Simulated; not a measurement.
# O6B2Tl6, PBE: a self-consistent calculation at fixed positions

Program: an electronic-structure code (development build), plane waves with its own PAW datasets. The cell is disordered. It was generated, and needn't be a real material.

## Input

Lengths are in Å, energies in eV and positions fractional. Keys for the starting density, mixing and convergence are left out.

```yaml
crystal:
  lattice:
    - [7.018037, 1.334, -0.332847]
    - [0.74852, 6.043372, 0.112213]
    - [-0.324894, 0.909405, 6.866916]
  atoms:
    - { symbol: O, position: [0.015623, 0.400988, 0.263781] }
    - { symbol: O, position: [0.287536, 0.36108, 0.433102] }
    - { symbol: O, position: [0.22553, 0.904312, 0.248034] }
    - { symbol: O, position: [0.860554, 0.023798, 0.029265] }
    - { symbol: O, position: [0.555756, 0.079245, 0.524174] }
    - { symbol: O, position: [0.273536, 0.265017, 0.9452] }
    - { symbol: B, position: [0.969948, 0.769679, 0.311292] }
    - { symbol: B, position: [0.306453, 0.066252, 0.693763] }
    - { symbol: Tl, position: [0.17781, 0.730194, 0.916706] }
    - { symbol: Tl, position: [0.53059, 0.64989, 0.519102] }
    - { symbol: Tl, position: [0.916621, 0.120138, 0.544994] }
    - { symbol: Tl, position: [0.563191, 0.854338, 0.051794] }
    - { symbol: Tl, position: [0.875716, 0.440719, 0.885162] }
    - { symbol: Tl, position: [0.562702, 0.33246, 0.178438] }
kpoints:
  mp_grid: { grid: [3, 3, 3], shift: [0.0, 0.5, 0.5] }
magnetization:
  spin_polarized: false
scf:
  occupations: { method: fermi_dirac }
  lower_state_search: "off"
hamiltonian:
  pseudopotentials: { kind: paw }
  xc: pbe
basis:
  ecutwfc: 420
```

## Result

- Free energy: -72359.0656 eV per cell, -5168.5047 eV per atom (its zero depends on the PAW datasets)
- Energy extrapolated to zero smearing: -72358.9268 eV per cell
- Valence electrons: 120
- k-points at the start of the run: 14
- Spin: not polarised

Electrons near each atom are the smooth valence density's integral over a sphere (radii in Å: O 0.95, B 1.15, Tl 1.40). The spheres may overlap, only waves up to 11 Å⁻¹ are summed, and the values aren't ionic charges.

| Atom | Electrons |
|---|---|
| O 1 | 5.27 |
| O 2 | 5.21 |
| O 3 | 5.30 |
| O 4 | 5.38 |
| O 5 | 5.32 |
| O 6 | 5.35 |
| B 7 | 1.90 |
| B 8 | 1.96 |
| Tl 9 | 11.16 |
| Tl 10 | 11.15 |
| Tl 11 | 11.14 |
| Tl 12 | 11.18 |
| Tl 13 | 11.17 |
| Tl 14 | 11.18 |

Long-wave Fourier components of the smooth valence density, as the integral over the cell of the density times exp(-iG·r), in electrons:

| h k l | d, Å | Re | Im |
|---|---|---|---|
| 0 0 1 | 6.816 | 9.71 | -8.21 |
| 1 0 0 | 6.764 | -4.80 | 1.18 |
| 0 1 0 | 5.715 | 0.38 | -4.98 |
| 1 1 0 | 5.270 | 7.20 | -6.90 |
| 1 0 -1 | 5.112 | 6.39 | -10.9 |
| 0 1 1 | 4.804 | -6.35 | 7.66 |
| 1 0 1 | 4.541 | 4.78 | 7.53 |
| 1 1 1 | 4.310 | -0.80 | 1.80 |
| 0 1 -1 | 4.050 | 1.49 | 7.97 |
| 1 1 -1 | 4.041 | -12.1 | 4.62 |
| 1 -1 0 | 3.808 | -6.31 | 8.66 |
| 1 -1 -1 | 3.614 | -10.5 | -6.70 |
| 2 1 0 | 3.428 | 14.6 | 0.94 |
| 0 0 2 | 3.408 | 24.7 | 1.78 |

This state isn't known to be the ground state.
